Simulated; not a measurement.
# P3Ag3Ca3, revPBE: a self-consistent calculation at fixed positions

Program: an electronic-structure code (development build), plane waves with its own PAW datasets. The cell is a known structure type with other elements put in, at an estimated volume, with no exact symmetry. It was generated, and needn't be a real material.

## Input

Lengths are in Å, energies in eV and positions fractional. Keys for the starting density, mixing and convergence are left out.

```yaml
crystal:
  lattice:
    - [7.01194719, 0.06137227, -0.07567194]
    - [-3.45282354, 6.06100189, 0.04553549]
    - [-0.04483389, 0.00526693, 4.21082419]
  atoms:
    - { symbol: P, position: [0.334568, 0.667154, 0.023548] }
    - { symbol: P, position: [0.662658, 0.334809, 0.000375] }
    - { symbol: Ag, position: [0.262341, 0.971489, 0.995166] }
    - { symbol: Ag, position: [0.786813, 0.812665, 0.967309] }
    - { symbol: Ag, position: [0.036481, 0.256291, 0.071444] }
    - { symbol: Ca, position: [0.607924, 0.991067, 0.593738] }
    - { symbol: Ca, position: [0.41154, 0.43045, 0.468196] }
    - { symbol: Ca, position: [0.957834, 0.577292, 0.47293] }
    - { symbol: P, position: [0.011722, 0.01418, 0.54726] }
kpoints:
  mp_grid: { grid: [3, 3, 4], shift: [0.5, 0.0, 0.5] }
magnetization:
  spin_polarized: false
scf:
  occupations: { method: fermi_dirac }
  lower_state_search: "off"
hamiltonian:
  pseudopotentials: { kind: paw }
  xc: revpbe
basis:
  ecutwfc: 420
```

## Result

- Free energy: -30527.8968 eV per cell, -3391.9885 eV per atom (its zero depends on the PAW datasets)
- Energy extrapolated to zero smearing: -30527.8965 eV per cell
- Valence electrons: 102
- k-points at the start of the run: 18
- Spin: not polarised

Electrons near each atom are the smooth valence density's integral over a sphere (radii in Å: P 1.39, Ag 1.40, Ca 1.40). The spheres may overlap, only waves up to 11 Å⁻¹ are summed, and the values aren't ionic charges.

| Atom | Electrons |
|---|---|
| P 1 | 4.62 |
| P 2 | 4.48 |
| Ag 3 | 18.16 |
| Ag 4 | 18.24 |
| Ag 5 | 18.17 |
| Ca 6 | 8.61 |
| Ca 7 | 8.55 |
| Ca 8 | 8.51 |
| P 9 | 4.69 |

Long-wave Fourier components of the smooth valence density, as the integral over the cell of the density times exp(-iG·r), in electrons:

| h k l | d, Å | Re | Im |
|---|---|---|---|
| 1 0 0 | 6.122 | 13.5 | -1.57 |
| 0 1 0 | 6.091 | 15.9 | 2.22 |
| 1 -1 0 | 6.030 | 11.7 | 3.88 |
| 0 0 1 | 4.210 | 27.2 | -1.26 |
| 1 1 0 | 3.541 | -14.1 | -9.17 |
| 2 -1 0 | 3.505 | -6.44 | 15.6 |
| 1 0 -1 | 3.498 | 19.4 | 2.20 |
| 1 -2 0 | 3.487 | -13.3 | -9.52 |
| 1 -1 -1 | 3.485 | 6.63 | 1.58 |
| 0 1 1 | 3.468 | 10.9 | 10.4 |
| 0 1 -1 | 3.459 | 28.0 | -6.10 |
| 1 0 1 | 3.441 | 6.20 | -11.9 |
| 1 -1 1 | 3.420 | 13.1 | 0.32 |
| 2 0 0 | 3.061 | -3.98 | 4.20 |

This state isn't known to be the ground state.
